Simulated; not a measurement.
# P2Nd2, BLYP: a self-consistent calculation at fixed positions

Program: an electronic-structure code (development build), plane waves with its own PAW datasets. The cell is strained, with displaced atoms. It was generated, and needn't be a real material.

## Input

Lengths are in Å, energies in eV and positions fractional. Keys for the starting density, mixing and convergence are left out.

```yaml
crystal:
  lattice:
    - [-2.994005, 5.939888, 3.040266]
    - [2.928361, 0.0494, 2.875822]
    - [2.94052, 2.92458, 0.037242]
  atoms:
    - { symbol: P, position: [0.243759, 0.760089, 0.504935] }
    - { symbol: P, position: [0.740984, 0.273956, 0.439049] }
    - { symbol: Nd, position: [0.027782, 0.998814, 0.050105] }
    - { symbol: Nd, position: [0.47647, 0.565605, 0.925631] }
kpoints:
  mp_grid: { grid: [3, 5, 5], shift: [0.0, 0.5, 0.5] }
magnetization:
  spin_polarized: false
scf:
  occupations: { method: fermi_dirac }
  lower_state_search: "off"
hamiltonian:
  pseudopotentials: { kind: paw }
  xc: blyp
basis:
  ecutwfc: 420
```

## Result

- Free energy: -16223.5252 eV per cell, -4055.8813 eV per atom (its zero depends on the PAW datasets)
- Energy extrapolated to zero smearing: -16222.9736 eV per cell
- Valence electrons: 38
- k-points at the start of the run: 38
- Spin: not polarised

Electrons near each atom are the smooth valence density's integral over a sphere (radii in Å: P 1.39, Nd 1.40). The spheres may overlap, only waves up to 11 Å⁻¹ are summed, and the values aren't ionic charges.

| Atom | Electrons |
|---|---|
| P 1 | 4.80 |
| P 2 | 4.48 |
| Nd 3 | 11.58 |
| Nd 4 | 11.57 |

Long-wave Fourier components of the smooth valence density, as the integral over the cell of the density times exp(-iG·r), in electrons:

| h k l | d, Å | Re | Im |
|---|---|---|---|
| 1 0 0 | 6.904 | -0.13 | -3.78 |
| 0 1 1 | 3.543 | -1.21 | -2.92 |
| 1 0 1 | 3.495 | 1.58 | -7.93 |
| 0 1 0 | 3.453 | 0.44 | 3.20 |
| 2 0 0 | 3.452 | 9.62 | -0.88 |
| 1 1 1 | 3.401 | 9.40 | -2.55 |
| 0 0 1 | 3.343 | 9.21 | 0.25 |
| 1 -1 0 | 3.324 | 8.95 | 1.89 |
| 1 -1 -1 | 2.950 | 16.3 | 1.36 |
| 2 0 1 | 2.933 | 12.9 | 1.42 |
| 1 1 0 | 2.896 | 15.6 | -2.83 |
| 2 1 1 | 2.720 | -0.33 | -5.37 |
| 1 0 -1 | 2.682 | -0.30 | 2.70 |
| 2 -1 0 | 2.682 | 1.14 | -5.57 |

This state isn't known to be the ground state. Spin polarisation was switched off, and a magnetic state may lie much lower.
